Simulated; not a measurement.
# KP, a composed functional: a self-consistent calculation at fixed positions

Program: an electronic-structure code (development build), plane waves with its own PAW datasets. The cell is a known structure type with other elements put in, then strained and with its atoms displaced. It was generated, and needn't be a real material.

## Input

Lengths are in Å, energies in eV and positions fractional. Keys for the starting density, mixing and convergence are left out.

```yaml
crystal:
  lattice:
    - [0.050531, 2.7697, 2.847795]
    - [2.804591, 0.044021, 2.854305]
    - [2.761582, 2.733202, 0.087029]
  atoms:
    - { symbol: K, position: [0.072958, 0.043974, 0.993236] }
    - { symbol: P, position: [0.513789, 0.523402, 0.489395] }
kpoints:
  mp_grid: { grid: [6, 6, 6], shift: [0.0, 0.0, 0.5] }
magnetization:
  spin_polarized: false
scf:
  occupations: { method: methfessel_paxton, width: 0.1125 }
  lower_state_search: "off"
hamiltonian:
  pseudopotentials: { kind: paw }
  xc: { exchange: { pbe: 0.47, rpw86: 0.53 }, correlation: pbesol }
basis:
  ecutwfc: 420
```

## Result

- Free energy: -2312.4702 eV per cell, -1156.2351 eV per atom (its zero depends on the PAW datasets)
- Energy extrapolated to zero smearing: -2312.4691 eV per cell
- Valence electrons: 14
- k-points at the start of the run: 108
- Spin: not polarised

Electrons near each atom are the smooth valence density's integral over a sphere (radii in Å: K 1.40, P 1.39). The spheres may overlap, only waves up to 11 Å⁻¹ are summed, and the values aren't ionic charges.

| Atom | Electrons |
|---|---|
| K 1 | 8.20 |
| P 2 | 4.26 |

Long-wave Fourier components of the smooth valence density, as its integral over the cell times exp(-iG·r), in electrons:

| h k l | d, Å | Re | Im |
|---|---|---|---|
| 1 1 1 | 3.261 | 2.14 | -3.12 |
| 0 1 0 | 3.193 | 3.15 | -1.16 |
| 1 0 0 | 3.184 | 2.79 | -2.18 |
| 0 0 1 | 3.128 | 3.30 | 0.09 |
| 1 1 0 | 2.805 | 5.01 | -3.50 |
| 0 1 1 | 2.757 | 5.95 | -1.18 |
| 1 0 1 | 2.729 | 5.63 | -1.85 |
| 1 2 1 | 2.000 | 1.96 | -2.52 |
| 2 1 1 | 1.985 | 1.48 | -2.72 |
| 1 1 2 | 1.941 | 2.48 | -1.70 |
| 1 -1 0 | 1.937 | 2.97 | -0.48 |
| 1 0 -1 | 1.934 | 2.69 | -1.37 |
| 0 1 -1 | 1.928 | 2.88 | -0.92 |
| 2 2 1 | 1.715 | 0.31 | -2.11 |

This state isn't known to be the ground state.
